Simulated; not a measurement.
# TiRb2Cl6, a composed functional: a self-consistent calculation at fixed positions

Program: an electronic-structure code (development build), plane waves with its own PAW datasets. The cell is a slab in vacuum. It was generated, and needn't be a real material.

## Input

Lengths are in Å, energies in eV and positions fractional. Keys for the starting density, mixing and convergence are left out.

```yaml
crystal:
  lattice:
    - [7.202635, 0.0, 0.0]
    - [3.622796, 6.258626, 0.0]
    - [0.0, 0.0, 21.70284489]
  atoms:
    - { symbol: Ti, position: [0.276702, 0.319899, 0.60834628] }
    - { symbol: Rb, position: [0.295809, 0.307242, 0.39905382] }
    - { symbol: Rb, position: [0.957615, 0.975159, 0.53764009] }
    - { symbol: Cl, position: [0.781825, 0.293867, 0.39997612] }
    - { symbol: Cl, position: [0.267108, 0.821819, 0.39165372] }
    - { symbol: Cl, position: [0.469388, 0.991426, 0.54259767] }
    - { symbol: Cl, position: [0.96657, 0.498759, 0.54390607] }
    - { symbol: Cl, position: [0.433279, 0.480995, 0.54010845] }
    - { symbol: Cl, position: [0.795018, 0.818241, 0.39831581] }
kpoints:
  mp_grid: { grid: [3, 3, 1], shift: [0.5, 0.5, 0.0] }
magnetization:
  spin_polarized: false
scf:
  occupations: { method: cold, width: 0.1409 }
  lower_state_search: "off"
hamiltonian:
  pseudopotentials: { kind: paw }
  xc: { exchange: r2scan, correlation: pbesol }
efield:
  axis: 3
  dipole_correction: true
basis:
  ecutwfc: 500
```

## Result

- Free energy: -15604.9674 eV per cell, -1733.8853 eV per atom (its zero depends on the PAW datasets)
- Energy extrapolated to zero smearing: -15604.9477 eV per cell
- Valence electrons: 72
- k-points at the start of the run: 5
- Spin: not polarised

Electrons near each atom are the smooth valence density's integral over a sphere (radii in Å: Ti 1.40, Rb 1.40, Cl 1.28). The spheres may overlap, only waves up to 11 Å⁻¹ are summed, and the values aren't ionic charges.

| Atom | Electrons |
|---|---|
| Ti 1 | 10.50 |
| Rb 2 | 7.44 |
| Rb 3 | 7.44 |
| Cl 4 | 6.03 |
| Cl 5 | 6.02 |
| Cl 6 | 6.17 |
| Cl 7 | 6.19 |
| Cl 8 | 6.17 |
| Cl 9 | 6.02 |

Long-wave Fourier components of the smooth valence density, as its integral over the cell times exp(-iG·r), in electrons:

| h k l | d, Å | Re | Im |
|---|---|---|---|
| 0 0 1 | 21.703 | -61.5 | -3.10 |
| 0 0 2 | 10.851 | 35.0 | 2.56 |
| 0 0 3 | 7.234 | -4.92 | 3.05 |
| 0 1 0 | 6.259 | -2.37 | -9.95 |
| 1 1 0 | 6.252 | -8.16 | 11.2 |
| 1 0 0 | 6.234 | -0.26 | -11.5 |
| 0 1 1 | 6.014 | 6.63 | 4.34 |
| 0 1 -1 | 6.014 | -3.33 | 11.2 |
| 1 1 1 | 6.008 | 3.21 | -15.4 |
| 1 1 -1 | 6.008 | 9.43 | -3.43 |
| 1 0 1 | 5.991 | 5.54 | 7.81 |
| 1 0 -1 | 5.991 | -5.67 | 9.80 |
| 0 0 4 | 5.426 | -16.7 | -11.9 |
| 0 1 2 | 5.421 | -7.00 | 2.64 |

This state isn't known to be the ground state.
